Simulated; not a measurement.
# K2Se4H2, PBE: a self-consistent calculation at fixed positions

Program: an electronic-structure code (development build), plane waves with its own PAW datasets. The cell is a known structure type with other elements put in, then strained and with its atoms displaced. It was generated, and needn't be a real material.

## Input

Lengths are in Å, energies in eV and positions fractional. Keys for the starting density, mixing and convergence are left out.

```yaml
crystal:
  lattice:
    - [3.363647, -0.011878, -0.047516]
    - [-1.69211, 2.909804, 0.040542]
    - [-0.232665, 0.094897, 16.4182]
  atoms:
    - { symbol: K, position: [0.991677, 0.968386, 0.994995] }
    - { symbol: K, position: [0.0007, 0.060947, 0.494428] }
    - { symbol: Se, position: [0.328857, 0.701139, 0.140712] }
    - { symbol: Se, position: [0.619861, 0.281346, 0.645588] }
    - { symbol: Se, position: [0.415521, 0.686914, 0.358198] }
    - { symbol: Se, position: [0.721073, 0.383076, 0.84857] }
    - { symbol: H, position: [0.99107, 0.04451, 0.248743] }
    - { symbol: H, position: [0.981836, 0.97344, 0.742228] }
kpoints:
  mp_grid: { grid: [6, 6, 2], shift: [0.0, 0.0, 0.5] }
magnetization:
  spin_polarized: false
scf:
  occupations: { method: fermi_dirac }
  lower_state_search: "off"
hamiltonian:
  pseudopotentials: { kind: paw }
  xc: pbe
total_charge: -1
basis:
  ecutwfc: 420
```

## Result

- Free energy: -24971.9512 eV per cell, -3121.4939 eV per atom (its zero depends on the PAW datasets)
- Energy extrapolated to zero smearing: -24971.8713 eV per cell
- Valence electrons: 85
- k-points at the start of the run: 36
- Spin: not polarised

Electrons near each atom are the smooth valence density's integral over a sphere (radii in Å: K 1.40, Se 1.40, H 0.66). The spheres may overlap, only waves up to 11 Å⁻¹ are summed, and the values aren't ionic charges.

| Atom | Electrons |
|---|---|
| K 1 | 8.04 |
| K 2 | 8.05 |
| Se 3 | 14.81 |
| Se 4 | 14.81 |
| Se 5 | 14.86 |
| Se 6 | 14.82 |
| H 7 | 0.41 |
| H 8 | 0.42 |

Long-wave Fourier components of the smooth valence density, as its integral over the cell times exp(-iG·r), in electrons:

| h k l | d, Å | Re | Im |
|---|---|---|---|
| 0 0 1 | 16.413 | -0.42 | 0.84 |
| 0 0 2 | 8.206 | -0.68 | 0.62 |
| 0 0 3 | 5.471 | -0.28 | -3.61 |
| 0 0 4 | 4.103 | -31.0 | -0.07 |
| 0 0 5 | 3.283 | 1.60 | -0.88 |
| 1 -1 0 | 2.919 | -9.61 | 1.36 |
| 0 1 0 | 2.904 | -6.95 | 1.49 |
| 1 0 0 | 2.901 | -13.1 | 3.33 |
| 1 -1 -1 | 2.889 | -32.2 | -1.90 |
| 1 0 -1 | 2.866 | 31.7 | -3.93 |
| 0 1 1 | 2.865 | 26.4 | 2.86 |
| 1 -1 1 | 2.859 | 25.3 | -6.14 |
| 0 1 -1 | 2.854 | -31.4 | 7.57 |
| 1 0 1 | 2.848 | -19.3 | 2.66 |

This state isn't known to be the ground state.
